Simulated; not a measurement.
# Al4Ca2, RPBE: a self-consistent calculation at fixed positions

Program: an electronic-structure code (development build), plane waves with its own PAW datasets. The cell is a known structure type with other elements put in, at an estimated volume. It was generated, and needn't be a real material.

## Input

Lengths are in Å, energies in eV and positions fractional. Keys for the starting density, mixing and convergence are left out.

```yaml
crystal:
  lattice:
    - [0.0, 3.871031, 3.871031]
    - [3.871031, 0.0, 3.871031]
    - [3.871031, 3.871031, 0.0]
  atoms:
    - { symbol: Al, position: [0.625, 0.625, 0.625] }
    - { symbol: Al, position: [0.125, 0.625, 0.625] }
    - { symbol: Al, position: [0.625, 0.625, 0.125] }
    - { symbol: Al, position: [0.625, 0.125, 0.625] }
    - { symbol: Ca, position: [0.0, 0.0, 0.0] }
    - { symbol: Ca, position: [0.25, 0.25, 0.25] }
kpoints:
  mp_grid: { grid: [4, 4, 4], shift: [0.0, 0.0, 0.0] }
magnetization:
  spin_polarized: false
scf:
  occupations: { method: fermi_dirac }
  lower_state_search: "off"
hamiltonian:
  pseudopotentials: { kind: paw }
  xc: rpbe
basis:
  ecutwfc: 420
```

## Result

- Free energy: -5805.6842 eV per cell, -967.6140 eV per atom (its zero depends on the PAW datasets)
- Energy extrapolated to zero smearing: -5805.6243 eV per cell
- Valence electrons: 32
- k-points at the start of the run: 8
- Spin: not polarised

Electrons near each atom are the smooth valence density's integral over a sphere (radii in Å: Al 1.40, Ca 1.40). The spheres may overlap, only waves up to 11 Å⁻¹ are summed, and the values aren't ionic charges.

| Atom | Electrons |
|---|---|
| Al 1 | 2.20 |
| Al 2 | 2.20 |
| Al 3 | 2.20 |
| Al 4 | 2.20 |
| Ca 5 | 8.59 |
| Ca 6 | 8.59 |

Long-wave Fourier components of the smooth valence density, as its integral over the cell times exp(-iG·r), in electrons:

| h k l | d, Å | Re | Im |
|---|---|---|---|
| 0 0 1 | 4.470 | 5.27 | -5.27 |
| 0 1 0 | 4.470 | 5.27 | -5.27 |
| 1 0 0 | 4.470 | 5.27 | -5.27 |
| 1 1 1 | 4.470 | 5.27 | 5.27 |
| 1 2 1 | 2.737 | 10.3 | 0.00 |
| 2 1 1 | 2.737 | 10.3 | 0.00 |
| 0 1 -1 | 2.737 | 10.3 | 0.00 |
| 1 0 -1 | 2.737 | 10.3 | 0.00 |
| 1 1 2 | 2.737 | 10.3 | 0.00 |
| 1 -1 0 | 2.737 | 10.3 | 0.00 |
| 0 1 2 | 2.334 | 4.44 | 4.44 |
| 0 2 1 | 2.334 | 4.44 | 4.44 |
| 1 0 2 | 2.334 | 4.44 | 4.44 |
| 1 1 -1 | 2.334 | 4.44 | -4.44 |

This state isn't known to be the ground state.
